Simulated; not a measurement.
# Tl3Se3AsS, r2SCAN: a self-consistent calculation at fixed positions

Program: an electronic-structure code (development build), plane waves with its own PAW datasets. The cell is a crystal's, with a point defect. It was generated, and needn't be a real material.

## Input

Lengths are in Å, energies in eV and positions fractional. Keys for the starting density, mixing and convergence are left out.

```yaml
crystal:
  lattice:
    - [5.155404, 3.00348, 2.580202]
    - [-5.117018, 2.945104, 2.570432]
    - [-0.031363, -5.865671, 2.475401]
  atoms:
    - { symbol: Tl, position: [0.20255, 0.210878, 0.583763] }
    - { symbol: Tl, position: [0.570113, 0.201676, 0.20027] }
    - { symbol: Tl, position: [0.240622, 0.6106, 0.239774] }
    - { symbol: Se, position: [0.642988, 0.648123, 0.035802] }
    - { symbol: Se, position: [0.020706, 0.638751, 0.650231] }
    - { symbol: Se, position: [0.648105, 0.04084, 0.646156] }
    - { symbol: As, position: [0.753579, 0.723264, 0.749216] }
    - { symbol: S, position: [0.142479, 0.97144, 0.120266] }
kpoints:
  mp_grid: { grid: [3, 3, 3], shift: [0.0, 0.5, 0.5] }
magnetization:
  spin_polarized: false
scf:
  occupations: { method: methfessel_paxton, width: 0.0608 }
  lower_state_search: "off"
hamiltonian:
  pseudopotentials: { kind: paw }
  xc: r2scan
basis:
  ecutwfc: 500
```

## Result

- Free energy: -56580.2724 eV per cell, -7072.5341 eV per atom (its zero depends on the PAW datasets)
- Energy extrapolated to zero smearing: -56580.2728 eV per cell
- Valence electrons: 108
- k-points at the start of the run: 14
- Spin: not polarised

Electrons near each atom are the smooth valence density's integral over a sphere (radii in Å: Tl 1.40, Se 1.40, As 1.40, S 1.32). The spheres may overlap, only waves up to 11 Å⁻¹ are summed, and the values aren't ionic charges.

| Atom | Electrons |
|---|---|
| Tl 1 | 11.18 |
| Tl 2 | 11.21 |
| Tl 3 | 11.20 |
| Se 4 | 15.01 |
| Se 5 | 15.12 |
| Se 6 | 14.87 |
| As 7 | 14.30 |
| S 8 | 5.26 |

Long-wave Fourier components of the smooth valence density, as its integral over the cell times exp(-iG·r), in electrons:

| h k l | d, Å | Re | Im |
|---|---|---|---|
| 1 0 0 | 5.834 | -5.77 | 13.8 |
| 0 1 0 | 5.801 | -3.65 | 18.8 |
| 0 0 1 | 5.711 | -4.79 | 14.0 |
| 1 0 -1 | 5.136 | 6.45 | -3.14 |
| 1 -1 0 | 5.136 | 3.70 | -6.17 |
| 0 1 -1 | 5.086 | 3.59 | 6.94 |
| 1 1 -1 | 3.861 | 16.0 | 11.8 |
| 1 -1 -1 | 3.830 | 14.4 | -11.4 |
| 1 -1 1 | 3.807 | 15.7 | 4.05 |
| 1 1 0 | 3.529 | -23.3 | 16.0 |
| 0 1 1 | 3.490 | -19.9 | 16.0 |
| 1 0 1 | 3.488 | -30.3 | 21.2 |
| 2 0 -1 | 3.102 | -3.08 | 0.27 |
| 2 -1 0 | 3.088 | -1.55 | -0.70 |

This state isn't known to be the ground state.
